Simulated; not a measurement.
# Au2Cr2S4, PBE: a self-consistent calculation at fixed positions

Program: an electronic-structure code (development build), plane waves with its own PAW datasets. The cell is strained, with displaced atoms. It was generated, and needn't be a real material.

## Input

Lengths are in Å, energies in eV and positions fractional. Keys for the starting density, mixing and convergence are left out.

```yaml
crystal:
  lattice:
    - [5.226525, 3.017303, -0.00845]
    - [-1.742472, 3.017817, -0.00482]
    - [1.738445, 0.992178, 7.154111]
  atoms:
    - { symbol: Au, position: [0.170361, 0.002315, 0.496147] }
    - { symbol: Au, position: [0.666263, 0.510196, 0.506343] }
    - { symbol: Cr, position: [0.173712, 0.494816, 0.001661] }
    - { symbol: Cr, position: [0.659134, 0.995778, 0.000602] }
    - { symbol: S, position: [0.055104, 0.999901, 0.819605] }
    - { symbol: S, position: [0.558738, 0.492276, 0.818532] }
    - { symbol: S, position: [0.272368, 0.002586, 0.179397] }
    - { symbol: S, position: [0.770776, 0.486062, 0.181081] }
kpoints:
  mp_grid: { grid: [3, 5, 3], shift: [0.5, 0.5, 0.0] }
magnetization:
  spin_polarized: false
scf:
  occupations: { method: fermi_dirac }
  lower_state_search: "off"
hamiltonian:
  pseudopotentials: { kind: paw }
  xc: pbe
basis:
  ecutwfc: 420
```

## Result

- Free energy: -36664.5392 eV per cell, -4583.0674 eV per atom (its zero depends on the PAW datasets)
- Energy extrapolated to zero smearing: -36664.3453 eV per cell
- Valence electrons: 90
- k-points at the start of the run: 23
- Spin: not polarised

Electrons near each atom are the smooth valence density's integral over a sphere (radii in Å: Au 1.40, Cr 1.40, S 1.32). The spheres may overlap, only waves up to 11 Å⁻¹ are summed, and the values aren't ionic charges.

| Atom | Electrons |
|---|---|
| Au 1 | 17.90 |
| Au 2 | 17.91 |
| Cr 3 | 13.52 |
| Cr 4 | 13.53 |
| S 5 | 5.48 |
| S 6 | 5.59 |
| S 7 | 5.58 |
| S 8 | 5.48 |

Long-wave Fourier components of the smooth valence density, as its integral over the cell times exp(-iG·r), in electrons:

| h k l | d, Å | Re | Im |
|---|---|---|---|
| 0 0 1 | 7.157 | -0.18 | 0.11 |
| 1 0 0 | 5.814 | -1.35 | -0.66 |
| 1 0 1 | 5.254 | -1.60 | -0.82 |
| 1 0 -1 | 4.016 | 0.39 | 0.12 |
| 0 0 2 | 3.578 | 38.9 | -0.75 |
| 1 0 2 | 3.494 | 0.21 | 0.09 |
| 0 1 0 | 3.485 | 0.05 | 0.09 |
| 0 1 -1 | 3.136 | 0.20 | -0.12 |
| 0 1 1 | 3.130 | -0.15 | -1.56 |
| 1 1 0 | 2.990 | 5.12 | -11.6 |
| 1 -1 0 | 2.988 | 7.18 | -10.3 |
| 2 0 1 | 2.987 | 6.62 | 10.9 |
| 2 0 0 | 2.907 | -21.8 | -37.1 |
| 1 -1 1 | 2.906 | -21.5 | 37.6 |

This state isn't known to be the ground state.
